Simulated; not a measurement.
# O6CoReSr2, r2SCAN: a self-consistent calculation at fixed positions

Program: an electronic-structure code (development build), plane waves with its own PAW datasets. The cell is strained, with displaced atoms. It was generated, and needn't be a real material.

## Input

Lengths are in Å, energies in eV and positions fractional. Keys for the starting density, mixing and convergence are left out.

```yaml
crystal:
  lattice:
    - [0.006279, 5.608428, -0.01201]
    - [5.660415, 0.006279, 0.003515]
    - [2.830835, 2.815937, -4.015521]
  atoms:
    - { symbol: O, position: [0.226951, 0.296362, 0.982554] }
    - { symbol: O, position: [0.299065, 0.793963, 0.985558] }
    - { symbol: O, position: [0.763579, 0.685347, 0.042774] }
    - { symbol: O, position: [0.71666, 0.258792, 0.993308] }
    - { symbol: Co, position: [0.989824, 0.99096, 0.030984] }
    - { symbol: Re, position: [0.499792, 0.500821, 0.994911] }
    - { symbol: Sr, position: [0.745819, 0.253867, 0.494601] }
    - { symbol: Sr, position: [0.265379, 0.727461, 0.531865] }
    - { symbol: O, position: [0.289363, 0.269183, 0.467534] }
    - { symbol: O, position: [0.741625, 0.746276, 0.539813] }
kpoints:
  mp_grid: { grid: [4, 4, 5], shift: [0.0, 0.5, 0.5] }
magnetization:
  spin_polarized: false
scf:
  occupations: { method: methfessel_paxton, width: 0.0264 }
  lower_state_search: "off"
hamiltonian:
  pseudopotentials: { kind: paw }
  xc: r2scan
basis:
  ecutwfc: 500
```

## Result

- Free energy: -26539.5866 eV per cell, -2653.9587 eV per atom (its zero depends on the PAW datasets)
- Energy extrapolated to zero smearing: -26539.5867 eV per cell
- Valence electrons: 88
- k-points at the start of the run: 40
- Spin: not polarised

Electrons near each atom are the smooth valence density's integral over a sphere (radii in Å: O 0.95, Co 1.39, Re 1.40, Sr 1.40). The spheres may overlap, only waves up to 11 Å⁻¹ are summed, and the values aren't ionic charges.

| Atom | Electrons |
|---|---|
| O 1 | 5.75 |
| O 2 | 5.72 |
| O 3 | 5.73 |
| O 4 | 5.80 |
| Co 5 | 16.61 |
| Re 6 | 14.76 |
| Sr 7 | 8.03 |
| Sr 8 | 8.03 |
| O 9 | 5.74 |
| O 10 | 5.82 |

Long-wave Fourier components of the smooth valence density, as its integral over the cell times exp(-iG·r), in electrons:

| h k l | d, Å | Re | Im |
|---|---|---|---|
| 0 1 0 | 4.628 | -0.88 | 0.47 |
| 0 1 1 | 4.622 | 0.53 | -2.11 |
| 1 0 1 | 4.606 | 5.80 | -2.62 |
| 1 0 0 | 4.587 | -0.40 | 1.25 |
| 0 0 1 | 4.011 | 22.3 | -1.27 |
| 1 1 1 | 3.988 | 21.3 | -3.30 |
| 1 -1 0 | 3.979 | 21.4 | -0.66 |
| 1 1 2 | 2.831 | 18.8 | -2.39 |
| 1 -1 1 | 2.831 | 17.4 | -5.17 |
| 0 2 1 | 2.830 | 21.0 | 0.42 |
| 1 1 0 | 2.825 | 19.2 | 0.41 |
| 1 -1 -1 | 2.820 | 19.5 | 2.37 |
| 2 0 1 | 2.804 | 20.6 | -3.26 |
| 0 1 -1 | 2.419 | 5.24 | 2.37 |

This state isn't known to be the ground state.
